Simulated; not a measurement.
# Ba4Bi2, a composed functional: a self-consistent calculation at fixed positions

Program: an electronic-structure code (development build), plane waves with its own PAW datasets. The cell is a known structure type with other elements put in, then strained and with its atoms displaced. It was generated, and needn't be a real material.

## Input

Lengths are in Å, energies in eV and positions fractional. Keys for the starting density, mixing and convergence are left out.

```yaml
crystal:
  lattice:
    - [-0.093404, 5.271398, 0.034881]
    - [5.237626, -0.093404, 0.018589]
    - [2.539311, 2.52745, -9.067743]
  atoms:
    - { symbol: Ba, position: [0.495107, 0.016387, 0.979355] }
    - { symbol: Ba, position: [0.022228, 0.513935, 0.007589] }
    - { symbol: Ba, position: [0.326996, 0.34446, 0.326102] }
    - { symbol: Ba, position: [0.709034, 0.681764, 0.663311] }
    - { symbol: Bi, position: [0.100956, 0.162766, 0.7014] }
    - { symbol: Bi, position: [0.897489, 0.839395, 0.256189] }
kpoints:
  mp_grid: { grid: [4, 4, 2], shift: [0.0, 0.0, 0.0] }
magnetization:
  spin_polarized: false
scf:
  occupations: { method: cold, width: 0.021 }
  lower_state_search: "off"
hamiltonian:
  pseudopotentials: { kind: paw }
  xc: { exchange: { rpw86: 0.6, pbe: 0.4 }, correlation: lyp }
basis:
  ecutwfc: 420
```

## Result

- Free energy: -48780.1821 eV per cell, -8130.0304 eV per atom (its zero depends on the PAW datasets)
- Energy extrapolated to zero smearing: -48780.1822 eV per cell
- Valence electrons: 70
- k-points at the start of the run: 20
- Spin: not polarised

Electrons near each atom are the smooth valence density's integral over a sphere (radii in Å: Ba 1.40, Bi 1.40). The spheres may overlap, only waves up to 11 Å⁻¹ are summed, and the values aren't ionic charges.

| Atom | Electrons |
|---|---|
| Ba 1 | 7.44 |
| Ba 2 | 7.45 |
| Ba 3 | 7.36 |
| Ba 4 | 7.37 |
| Bi 5 | 13.03 |
| Bi 6 | 13.04 |

Long-wave Fourier components of the smooth valence density, as its integral over the cell times exp(-iG·r), in electrons:

| h k l | d, Å | Re | Im |
|---|---|---|---|
| 0 0 1 | 9.094 | 4.10 | -0.20 |
| 1 0 0 | 5.079 | 14.3 | -0.46 |
| 1 0 1 | 5.042 | 2.29 | -0.12 |
| 0 1 0 | 5.041 | 6.10 | 0.35 |
| 0 1 1 | 5.021 | 10.8 | 3.64 |
| 0 0 2 | 4.547 | -14.9 | -5.05 |
| 1 0 -1 | 4.004 | -4.90 | 0.47 |
| 0 1 -1 | 3.977 | -9.05 | 0.54 |
| 1 0 2 | 3.950 | -9.01 | -8.38 |
| 0 1 2 | 3.948 | -5.45 | -2.56 |
| 1 -1 0 | 3.781 | 18.6 | -0.47 |
| 1 1 1 | 3.649 | 19.1 | 2.02 |
| 1 -1 -1 | 3.497 | -10.2 | -0.12 |
| 1 -1 1 | 3.486 | -21.1 | -2.12 |

This state isn't known to be the ground state.
